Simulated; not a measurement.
# Si4Ho4Ir4, a composed functional: a self-consistent calculation at fixed positions

Program: an electronic-structure code (development build), plane waves with its own PAW datasets. The cell is a known structure type with other elements put in, at an estimated volume. It was generated, and needn't be a real material.

## Input

Lengths are in Å, energies in eV and positions fractional. Keys for the starting density, mixing and convergence are left out.

```yaml
crystal:
  lattice:
    - [6.685353, 0.0, 0.0]
    - [0.0, 4.149889, 0.0]
    - [0.0, 0.0, 7.442866]
  atoms:
    - { symbol: Si, position: [0.2055, 0.25, 0.1152] }
    - { symbol: Si, position: [0.2945, 0.75, 0.6152] }
    - { symbol: Si, position: [0.7055, 0.25, 0.3848] }
    - { symbol: Si, position: [0.7945, 0.75, 0.8848] }
    - { symbol: Ho, position: [0.99205, 0.25, 0.68639] }
    - { symbol: Ho, position: [0.50795, 0.75, 0.18639] }
    - { symbol: Ho, position: [0.49205, 0.25, 0.81361] }
    - { symbol: Ho, position: [0.00795, 0.75, 0.31361] }
    - { symbol: Ir, position: [0.34184, 0.25, 0.43741] }
    - { symbol: Ir, position: [0.15816, 0.75, 0.93741] }
    - { symbol: Ir, position: [0.84184, 0.25, 0.06259] }
    - { symbol: Ir, position: [0.65816, 0.75, 0.56259] }
kpoints:
  mp_grid: { grid: [3, 4, 3], shift: [0.0, 0.5, 0.5] }
magnetization:
  spin_polarized: false
scf:
  occupations: { method: fermi_dirac }
  lower_state_search: "off"
hamiltonian:
  pseudopotentials: { kind: paw }
  xc:
    exchange: { pbe: { weight: 1.0, kappa: 0.804, mu: 0.1627 } }
    correlation: pbesol
basis:
  ecutwfc: 420
```

## Result

- Free energy: -95004.1142 eV per cell, -7917.0095 eV per atom (its zero depends on the PAW datasets)
- Energy extrapolated to zero smearing: -95002.7877 eV per cell
- Valence electrons: 168
- k-points at the start of the run: 8
- Spin: not polarised

Electrons near each atom are the smooth valence density's integral over a sphere (radii in Å: Si 1.40, Ho 1.40, Ir 1.40). The spheres may overlap, only waves up to 11 Å⁻¹ are summed, and the values aren't ionic charges.

| Atom | Electrons |
|---|---|
| Si 1 | 3.77 |
| Si 2 | 3.77 |
| Si 3 | 3.77 |
| Si 4 | 3.77 |
| Ho 5 | 19.13 |
| Ho 6 | 19.13 |
| Ho 7 | 19.13 |
| Ho 8 | 19.13 |
| Ir 9 | 16.16 |
| Ir 10 | 16.16 |
| Ir 11 | 16.16 |
| Ir 12 | 16.16 |

Long-wave Fourier components of the smooth valence density, as its integral over the cell times exp(-iG·r), in electrons:

| h k l | d, Å | Re | Im |
|---|---|---|---|
| 1 0 1 | 4.974 | 2.89 | 0.00 |
| 1 0 -1 | 4.974 | 2.89 | 0.00 |
| 0 0 2 | 3.721 | -8.69 | 0.00 |
| 0 1 1 | 3.625 | 33.8 | 0.00 |
| 0 1 -1 | 3.625 | -33.8 | 0.00 |
| 2 0 0 | 3.343 | 35.1 | 0.00 |
| 1 0 2 | 3.252 | 22.5 | 0.00 |
| 1 0 -2 | 3.252 | -22.5 | 0.00 |
| 1 1 1 | 3.186 | 28.0 | 0.00 |
| 1 1 -1 | 3.186 | 28.0 | 0.00 |
| 1 -1 1 | 3.186 | -28.0 | 0.00 |
| 1 -1 -1 | 3.186 | -28.0 | 0.00 |
| 2 0 1 | 3.049 | 7.49 | 0.00 |
| 2 0 -1 | 3.049 | -7.49 | 0.00 |

This state isn't known to be the ground state.
